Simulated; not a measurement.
# OsGa4, r2SCAN: a self-consistent calculation at fixed positions

Program: an electronic-structure code (development build), plane waves with its own PAW datasets. The cell is a crystal's, with a point defect. It was generated, and needn't be a real material.

## Input

Lengths are in Å, energies in eV and positions fractional. Keys for the starting density, mixing and convergence are left out.

```yaml
crystal:
  lattice:
    - [-0.008671, 4.673892, -0.059403]
    - [-0.082853, -2.391756, 4.370349]
    - [3.960797, 2.329408, -0.111856]
  atoms:
    - { symbol: Os, position: [0.251157, 0.504638, 0.496971] }
    - { symbol: Ga, position: [0.674443, 0.995324, 0.65614] }
    - { symbol: Ga, position: [0.343696, 0.017449, 0.333693] }
    - { symbol: Ga, position: [0.584253, 0.510172, 0.848262] }
    - { symbol: Ga, position: [0.920972, 0.510886, 0.170807] }
kpoints:
  mp_grid: { grid: [5, 4, 5], shift: [0.0, 0.5, 0.5] }
magnetization:
  spin_polarized: false
scf:
  occupations: { method: fermi_dirac }
  lower_state_search: "off"
hamiltonian:
  pseudopotentials: { kind: paw }
  xc: r2scan
basis:
  ecutwfc: 500
```

## Result

- Free energy: -26558.2253 eV per cell, -5311.6451 eV per atom (its zero depends on the PAW datasets)
- Energy extrapolated to zero smearing: -26558.1792 eV per cell
- Valence electrons: 68
- k-points at the start of the run: 50
- Spin: not polarised

Electrons near each atom are the smooth valence density's integral over a sphere (radii in Å: Os 1.40, Ga 1.40). The spheres may overlap, only waves up to 11 Å⁻¹ are summed, and the values aren't ionic charges.

| Atom | Electrons |
|---|---|
| Os 1 | 15.11 |
| Ga 2 | 12.38 |
| Ga 3 | 12.38 |
| Ga 4 | 12.29 |
| Ga 5 | 12.33 |

Long-wave Fourier components of the smooth valence density, as its integral over the cell times exp(-iG·r), in electrons:

| h k l | d, Å | Re | Im |
|---|---|---|---|
| 0 1 0 | 4.337 | -12.1 | 0.91 |
| 0 0 1 | 3.963 | -11.5 | -1.25 |
| 1 -1 1 | 3.706 | -9.98 | -1.55 |
| 1 -1 0 | 3.659 | -8.66 | 1.23 |
| 1 0 0 | 3.655 | -10.0 | -0.51 |
| 1 0 1 | 3.587 | -10.0 | 1.51 |
| 0 1 -1 | 2.987 | -8.98 | 0.23 |
| 0 1 1 | 2.868 | -10.9 | 1.17 |
| 1 -2 1 | 2.396 | -9.24 | -1.23 |
| 1 -2 0 | 2.351 | -6.53 | 0.95 |
| 1 1 0 | 2.349 | -9.12 | -0.17 |
| 2 -1 1 | 2.336 | -6.51 | -0.44 |
| 1 1 1 | 2.301 | -5.12 | 1.36 |
| 1 -1 2 | 2.246 | 15.8 | 21.9 |

This state isn't known to be the ground state.
